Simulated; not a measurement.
# Ag5Zr, r2SCAN with spin-orbit coupling: a self-consistent calculation at fixed positions

Program: an electronic-structure code (development build), plane waves with its own PAW datasets. The cell is a known structure type with other elements put in, at an estimated volume. It was generated, and needn't be a real material.

## Input

Lengths are in Å, energies in eV and positions fractional. Keys for the starting density, mixing and convergence are left out.

```yaml
crystal:
  lattice:
    - [5.56291, 0.0, 0.0]
    - [-2.781455, 4.817626, 0.0]
    - [0.0, 0.0, 4.401662]
  atoms:
    - { symbol: Ag, position: [0.3333, 0.6667, 0.0] }
    - { symbol: Ag, position: [0.6666, 0.3333, 0.0] }
    - { symbol: Ag, position: [0.5, 0.0, 0.5] }
    - { symbol: Ag, position: [0.5, 0.5, 0.5] }
    - { symbol: Ag, position: [0.0, 0.5, 0.5] }
    - { symbol: Zr, position: [0.0, 0.0, 0.0] }
kpoints:
  mp_grid: { grid: [4, 4, 4], shift: [0.0, 0.0, 0.0] }
magnetization:
  noncollinear: true
  spin_orbit: true
scf:
  occupations: { method: fermi_dirac }
hamiltonian:
  pseudopotentials: { kind: paw_fr }
  xc: r2scan
basis:
  ecutwfc: 500
```

## Result

- Free energy: -42169.8864 eV per cell, -7028.3144 eV per atom (its zero depends on the PAW datasets)
- Energy extrapolated to zero smearing: -42169.8238 eV per cell
- Valence electrons: 107
- k-points at the start of the run: 21
- Spin: spinor wavefunctions, with every site's spin moment under 0.01 μB

Electrons near each atom are the smooth valence density's integral over a sphere (radii in Å: Ag 1.40, Zr 1.40). The spheres may overlap, only waves up to 11 Å⁻¹ are summed, and the values aren't ionic charges.

| Atom | Electrons |
|---|---|
| Ag 1 | 18.21 |
| Ag 2 | 18.21 |
| Ag 3 | 18.21 |
| Ag 4 | 18.21 |
| Ag 5 | 18.21 |
| Zr 6 | 9.58 |

Long-wave Fourier components of the smooth valence density, as its integral over the cell times exp(-iG·r), in electrons:

| h k l | d, Å | Re | Im |
|---|---|---|---|
| 0 1 0 | 4.818 | -23.4 | 0.00 |
| 1 0 0 | 4.818 | -23.4 | -0.01 |
| 1 -1 0 | 4.818 | -23.4 | -0.01 |
| 0 0 1 | 4.402 | -7.40 | 0.00 |
| 0 1 1 | 3.250 | 6.27 | 0.00 |
| 0 1 -1 | 3.250 | 6.27 | 0.00 |
| 1 0 1 | 3.250 | 6.26 | 0.00 |
| 1 0 -1 | 3.250 | 6.26 | 0.00 |
| 1 -1 1 | 3.250 | 6.26 | 0.00 |
| 1 -1 -1 | 3.250 | 6.26 | 0.00 |
| 1 1 0 | 2.781 | 17.1 | 0.01 |
| 1 -2 0 | 2.781 | 17.1 | 0.01 |
| 2 -1 0 | 2.781 | 17.1 | 0.01 |
| 0 2 0 | 2.409 | 25.2 | 0.00 |

This state isn't known to be the ground state.
